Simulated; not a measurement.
# YPtBi, a composed functional: a self-consistent calculation at fixed positions

Program: an electronic-structure code (development build), plane waves with its own PAW datasets. The cell is a known structure type with other elements put in, at an estimated volume. It was generated, and needn't be a real material.

## Input

Lengths are in Å, energies in eV and positions fractional. Keys for the starting density, mixing and convergence are left out.

```yaml
crystal:
  lattice:
    - [0.0, 3.44187, 3.44187]
    - [3.44187, 0.0, 3.44187]
    - [3.44187, 3.44187, 0.0]
  atoms:
    - { symbol: "Y", position: [0.0, 0.0, 0.0] }
    - { symbol: Pt, position: [0.25, 0.25, 0.25] }
    - { symbol: Bi, position: [0.5, 0.5, 0.5] }
kpoints:
  mp_grid: { grid: [5, 5, 5], shift: [0.0, 0.0, 0.0] }
magnetization:
  spin_polarized: false
scf:
  occupations: { method: fermi_dirac, width: 0.0406 }
  lower_state_search: "off"
hamiltonian:
  pseudopotentials: { kind: paw }
  xc: { exchange: r2scan, correlation: pbesol }
basis:
  ecutwfc: 500
```

## Result

- Free energy: -28846.0526 eV per cell, -9615.3509 eV per atom (its zero depends on the PAW datasets)
- Energy extrapolated to zero smearing: -28846.0515 eV per cell
- Valence electrons: 44
- k-points at the start of the run: 10
- Spin: not polarised

Electrons near each atom are the smooth valence density's integral over a sphere (radii in Å: Y 1.40, Pt 1.40, Bi 1.40). The spheres may overlap, only waves up to 11 Å⁻¹ are summed, and the values aren't ionic charges.

| Atom | Electrons |
|---|---|
| Y 1 | 8.79 |
| Pt 2 | 17.02 |
| Bi 3 | 12.89 |

Long-wave Fourier components of the smooth valence density, as its integral over the cell times exp(-iG·r), in electrons:

| h k l | d, Å | Re | Im |
|---|---|---|---|
| 0 0 1 | 3.974 | -3.34 | -13.5 |
| 0 1 0 | 3.974 | -3.34 | -13.5 |
| 1 0 0 | 3.974 | -3.34 | -13.5 |
| 1 1 1 | 3.974 | -3.34 | 13.5 |
| 0 1 1 | 3.442 | 2.80 | 0.00 |
| 1 0 1 | 3.442 | 2.80 | 0.00 |
| 1 1 0 | 3.442 | 2.80 | 0.00 |
| 0 1 -1 | 2.434 | 18.6 | 0.00 |
| 1 0 -1 | 2.434 | 18.6 | 0.00 |
| 1 1 2 | 2.434 | 18.6 | 0.00 |
| 1 2 1 | 2.434 | 18.6 | 0.00 |
| 1 -1 0 | 2.434 | 18.6 | 0.00 |
| 2 1 1 | 2.434 | 18.6 | 0.00 |
| 0 1 2 | 2.075 | -1.61 | 6.69 |

This state isn't known to be the ground state.
